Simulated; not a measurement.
# Cu3O7Cs2, r2SCAN: a self-consistent calculation at fixed positions

Program: an electronic-structure code (development build), plane waves with its own PAW datasets. The cell is a crystal's, with a point defect. It was generated, and needn't be a real material.

## Input

Lengths are in Å, energies in eV and positions fractional. Keys for the starting density, mixing and convergence are left out.

```yaml
crystal:
  lattice:
    - [4.007604, 0.035485, 0.01766]
    - [0.035485, 3.919611, 0.007317]
    - [0.053372, 0.022112, 11.915611]
  atoms:
    - { symbol: Cu, position: [0.003213, 0.027587, 0.35602] }
    - { symbol: Cu, position: [0.029942, 0.998507, 0.659557] }
    - { symbol: O, position: [0.549388, 0.971623, 0.001804] }
    - { symbol: O, position: [0.993282, 0.508533, 0.365943] }
    - { symbol: O, position: [0.037854, 0.473048, 0.608878] }
    - { symbol: O, position: [0.002245, 0.988303, 0.162314] }
    - { symbol: O, position: [0.055663, 0.952775, 0.838606] }
    - { symbol: O, position: [0.47, 0.973479, 0.362931] }
    - { symbol: O, position: [0.489202, 0.013055, 0.654373] }
    - { symbol: Cs, position: [0.468653, 0.559194, 0.199752] }
    - { symbol: Cs, position: [0.475374, 0.469163, 0.82116] }
    - { symbol: Cu, position: [0.031495, 0.057535, 0.014254] }
kpoints:
  mp_grid: { grid: [5, 5, 2], shift: [0.0, 0.0, 0.0] }
magnetization:
  spin_polarized: false
scf:
  occupations: { method: fermi_dirac }
  lower_state_search: "off"
hamiltonian:
  pseudopotentials: { kind: paw }
  xc: r2scan
basis:
  ecutwfc: 500
```

## Result

- Free energy: -35227.1318 eV per cell, -2935.5943 eV per atom (its zero depends on the PAW datasets)
- Energy extrapolated to zero smearing: -35226.8486 eV per cell
- Valence electrons: 117
- k-points at the start of the run: 26
- Spin: not polarised

Electrons near each atom are the smooth valence density's integral over a sphere (radii in Å: Cu 1.40, O 0.95, Cs 1.40). The spheres may overlap, only waves up to 11 Å⁻¹ are summed, and the values aren't ionic charges.

| Atom | Electrons |
|---|---|
| Cu 1 | 18.73 |
| Cu 2 | 18.70 |
| O 3 | 5.48 |
| O 4 | 5.46 |
| O 5 | 5.37 |
| O 6 | 5.56 |
| O 7 | 5.49 |
| O 8 | 5.46 |
| O 9 | 5.45 |
| Cs 10 | 6.75 |
| Cs 11 | 6.75 |
| Cu 12 | 18.82 |

Long-wave Fourier components of the smooth valence density, as its integral over the cell times exp(-iG·r), in electrons:

| h k l | d, Å | Re | Im |
|---|---|---|---|
| 0 0 1 | 11.915 | -0.43 | -1.38 |
| 0 0 2 | 5.958 | -5.50 | -0.43 |
| 1 0 0 | 4.007 | 42.6 | -10.6 |
| 0 0 3 | 3.972 | 47.7 | -7.07 |
| 0 1 0 | 3.919 | 52.3 | -4.82 |
| 1 0 1 | 3.808 | -2.91 | -1.49 |
| 1 0 -1 | 3.788 | -10.1 | 2.18 |
| 0 1 1 | 3.727 | 5.16 | -1.24 |
| 0 1 -1 | 3.719 | 4.70 | -2.27 |
| 1 0 2 | 3.339 | 1.83 | -0.74 |
| 1 0 -2 | 3.311 | 5.84 | 3.67 |
| 0 1 2 | 3.280 | 6.43 | -7.96 |
| 0 1 -2 | 3.269 | 6.58 | -2.63 |
| 0 0 4 | 2.979 | -24.9 | -1.96 |

This state isn't known to be the ground state.
